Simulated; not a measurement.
# P4, revPBE: a self-consistent calculation at fixed positions

Program: an electronic-structure code (development build), plane waves with its own PAW datasets. The cell is a known structure type with other elements put in, at an estimated volume. It was generated, and needn't be a real material.

## Input

Lengths are in Å, energies in eV and positions fractional. Keys for the starting density, mixing and convergence are left out.

```yaml
crystal:
  lattice:
    - [1.495234, 2.589819, 0.0]
    - [-1.495234, 2.589819, 0.0]
    - [0.0, 0.0, 9.684158]
  atoms:
    - { symbol: P, position: [0.0, 0.0, 0.0] }
    - { symbol: P, position: [0.0, 0.0, 0.5] }
    - { symbol: P, position: [0.33333, 0.33334, 0.75] }
    - { symbol: P, position: [0.66666, 0.66667, 0.25] }
kpoints:
  mp_grid: { grid: [7, 7, 2], shift: [0.0, 0.0, 0.0] }
magnetization:
  spin_polarized: false
scf:
  occupations: { method: fermi_dirac, width: 0.0614 }
  lower_state_search: "off"
hamiltonian:
  pseudopotentials: { kind: paw }
  xc: revpbe
basis:
  ecutwfc: 420
```

## Result

- Free energy: -3027.7566 eV per cell, -756.9392 eV per atom (its zero depends on the PAW datasets)
- Energy extrapolated to zero smearing: -3027.7468 eV per cell
- Valence electrons: 20
- k-points at the start of the run: 16
- Spin: not polarised

Electrons near each atom are the smooth valence density's integral over a sphere (radii in Å: P 1.39). The spheres may overlap, only waves up to 11 Å⁻¹ are summed, and the values aren't ionic charges.

| Atom | Electrons |
|---|---|
| P 1 | 3.96 |
| P 2 | 3.96 |
| P 3 | 3.96 |
| P 4 | 3.96 |

Long-wave Fourier components of the smooth valence density, as its integral over the cell times exp(-iG·r), in electrons:

| h k l | d, Å | Re | Im |
|---|---|---|---|
| 0 1 0 | 2.590 | 1.09 | 0.00 |
| 1 0 0 | 2.590 | 1.09 | 0.00 |
| 1 1 0 | 2.590 | 1.09 | 0.00 |
| 0 1 1 | 2.502 | 1.66 | 0.00 |
| 0 1 -1 | 2.502 | -1.66 | 0.00 |
| 1 0 1 | 2.502 | 1.66 | 0.00 |
| 1 0 -1 | 2.502 | -1.66 | 0.00 |
| 1 1 1 | 2.502 | -1.66 | 0.00 |
| 1 1 -1 | 2.502 | 1.66 | 0.00 |
| 0 0 4 | 2.421 | 3.39 | 0.00 |
| 1 0 2 | 2.284 | 1.97 | 0.00 |
| 1 0 -2 | 2.284 | 1.97 | 0.00 |
| 1 1 2 | 2.284 | 1.97 | 0.00 |
| 1 1 -2 | 2.284 | 1.97 | 0.00 |

This state isn't known to be the ground state.
